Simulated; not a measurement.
# Ta5Sr2O9, r2SCAN: a self-consistent calculation at fixed positions

Program: an electronic-structure code (development build), plane waves with its own PAW datasets. The cell is a known structure type with other elements put in, at an estimated volume. It was generated, and needn't be a real material.

## Input

Lengths are in Å, energies in eV and positions fractional. Keys for the starting density, mixing and convergence are left out.

```yaml
crystal:
  lattice:
    - [4.161736, 0.0, 0.0]
    - [0.0, 4.161736, 0.0]
    - [0.0, 0.0, 12.101752]
  atoms:
    - { symbol: Ta, position: [0.0, 0.5, 0.5] }
    - { symbol: Ta, position: [0.5, 0.0, 0.5] }
    - { symbol: Ta, position: [0.5, 0.5, 0.328] }
    - { symbol: Ta, position: [0.5, 0.5, 0.672] }
    - { symbol: Ta, position: [0.5, 0.5, 0.0] }
    - { symbol: Sr, position: [0.0, 0.0, 0.1694] }
    - { symbol: Sr, position: [0.0, 0.0, 0.8306] }
    - { symbol: O, position: [0.5, 0.0, 0.0] }
    - { symbol: O, position: [0.0, 0.5, 0.0] }
    - { symbol: O, position: [0.5, 0.5, 0.165] }
    - { symbol: O, position: [0.5, 0.5, 0.835] }
    - { symbol: O, position: [0.5, 0.0, 0.329] }
    - { symbol: O, position: [0.0, 0.5, 0.329] }
    - { symbol: O, position: [0.5, 0.0, 0.671] }
    - { symbol: O, position: [0.0, 0.5, 0.671] }
    - { symbol: O, position: [0.0, 0.0, 0.5] }
kpoints:
  mp_grid: { grid: [4, 4, 2], shift: [0.5, 0.5, 0.5] }
magnetization:
  spin_polarized: false
scf:
  occupations: { method: gaussian, width: 0.0165 }
  lower_state_search: "off"
hamiltonian:
  pseudopotentials: { kind: paw }
  xc: r2scan
basis:
  ecutwfc: 500
```

## Result

- Free energy: -61969.8296 eV per cell, -3873.1143 eV per atom (its zero depends on the PAW datasets)
- Energy extrapolated to zero smearing: -61969.8296 eV per cell
- Valence electrons: 139
- k-points at the start of the run: 3
- Spin: not polarised

Electrons near each atom are the smooth valence density's integral over a sphere (radii in Å: Ta 1.40, Sr 1.40, O 0.95). The spheres may overlap, only waves up to 11 Å⁻¹ are summed, and the values aren't ionic charges.

| Atom | Electrons |
|---|---|
| Ta 1 | 11.70 |
| Ta 2 | 11.70 |
| Ta 3 | 11.72 |
| Ta 4 | 11.72 |
| Ta 5 | 11.62 |
| Sr 6 | 7.96 |
| Sr 7 | 7.96 |
| O 8 | 5.74 |
| O 9 | 5.74 |
| O 10 | 5.82 |
| O 11 | 5.82 |
| O 12 | 5.83 |
| O 13 | 5.83 |
| O 14 | 5.83 |
| O 15 | 5.83 |
| O 16 | 5.89 |

Long-wave Fourier components of the smooth valence density, as its integral over the cell times exp(-iG·r), in electrons:

| h k l | d, Å | Re | Im |
|---|---|---|---|
| 0 0 1 | 12.102 | -14.3 | 0.00 |
| 0 0 2 | 6.051 | 11.3 | 0.00 |
| 0 1 0 | 4.162 | -19.4 | 0.00 |
| 1 0 0 | 4.162 | -19.4 | 0.00 |
| 0 0 3 | 4.034 | 11.2 | 0.00 |
| 0 1 1 | 3.936 | -4.47 | 0.00 |
| 0 1 -1 | 3.936 | -4.47 | 0.00 |
| 1 0 1 | 3.936 | -4.47 | 0.00 |
| 1 0 -1 | 3.936 | -4.47 | 0.00 |
| 0 1 2 | 3.429 | 4.39 | 0.00 |
| 0 1 -2 | 3.429 | 4.39 | 0.00 |
| 1 0 2 | 3.429 | 4.39 | 0.00 |
| 1 0 -2 | 3.429 | 4.39 | 0.00 |
| 0 0 4 | 3.025 | 12.5 | 0.00 |

This state isn't known to be the ground state.
